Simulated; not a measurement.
# SPb, r2SCAN: a self-consistent calculation at fixed positions

Program: an electronic-structure code (development build), plane waves with its own PAW datasets. The cell is a known structure type with other elements put in, then strained and with its atoms displaced. It was generated, and needn't be a real material.

## Input

Lengths are in Å, energies in eV and positions fractional. Keys for the starting density, mixing and convergence are left out.

```yaml
crystal:
  lattice:
    - [-0.013932, 2.972932, 3.015655]
    - [2.975225, -0.005831, 3.007554]
    - [2.970991, 2.960597, -0.001597]
  atoms:
    - { symbol: S, position: [0.467536, 0.491039, 0.559743] }
    - { symbol: Pb, position: [0.013485, 0.96828, 0.028566] }
kpoints:
  mp_grid: { grid: [5, 5, 5], shift: [0.5, 0.0, 0.0] }
magnetization:
  spin_polarized: false
scf:
  occupations: { method: fermi_dirac }
  lower_state_search: "off"
hamiltonian:
  pseudopotentials: { kind: paw }
  xc: r2scan
basis:
  ecutwfc: 500
```

## Result

- Free energy: -12827.9936 eV per cell, -6413.9968 eV per atom (its zero depends on the PAW datasets)
- Energy extrapolated to zero smearing: -12827.9935 eV per cell
- Valence electrons: 20
- k-points at the start of the run: 63
- Spin: not polarised

Electrons near each atom are the smooth valence density's integral over a sphere (radii in Å: S 1.32, Pb 1.40). The spheres may overlap, only waves up to 11 Å⁻¹ are summed, and the values aren't ionic charges.

| Atom | Electrons |
|---|---|
| S 1 | 5.26 |
| Pb 2 | 11.85 |

Long-wave Fourier components of the smooth valence density, as its integral over the cell times exp(-iG·r), in electrons:

| h k l | d, Å | Re | Im |
|---|---|---|---|
| 1 0 0 | 3.463 | 5.23 | -1.38 |
| 0 1 0 | 3.450 | 5.02 | 1.49 |
| 0 0 1 | 3.443 | 5.27 | -0.32 |
| 1 1 1 | 3.441 | 5.18 | -0.18 |
| 1 1 0 | 3.012 | 10.0 | 1.56 |
| 0 1 1 | 2.980 | 9.91 | -0.72 |
| 1 0 1 | 2.970 | 9.71 | -2.36 |
| 1 0 -1 | 2.122 | 5.57 | 1.01 |
| 2 1 1 | 2.117 | 5.68 | -0.61 |
| 1 2 1 | 2.115 | 5.68 | 0.57 |
| 0 1 -1 | 2.112 | 5.29 | 2.16 |
| 1 -1 0 | 2.110 | 5.49 | -1.16 |
| 1 1 2 | 2.097 | 5.36 | -1.58 |
| 2 1 0 | 1.816 | 3.25 | -0.08 |

This state isn't known to be the ground state.
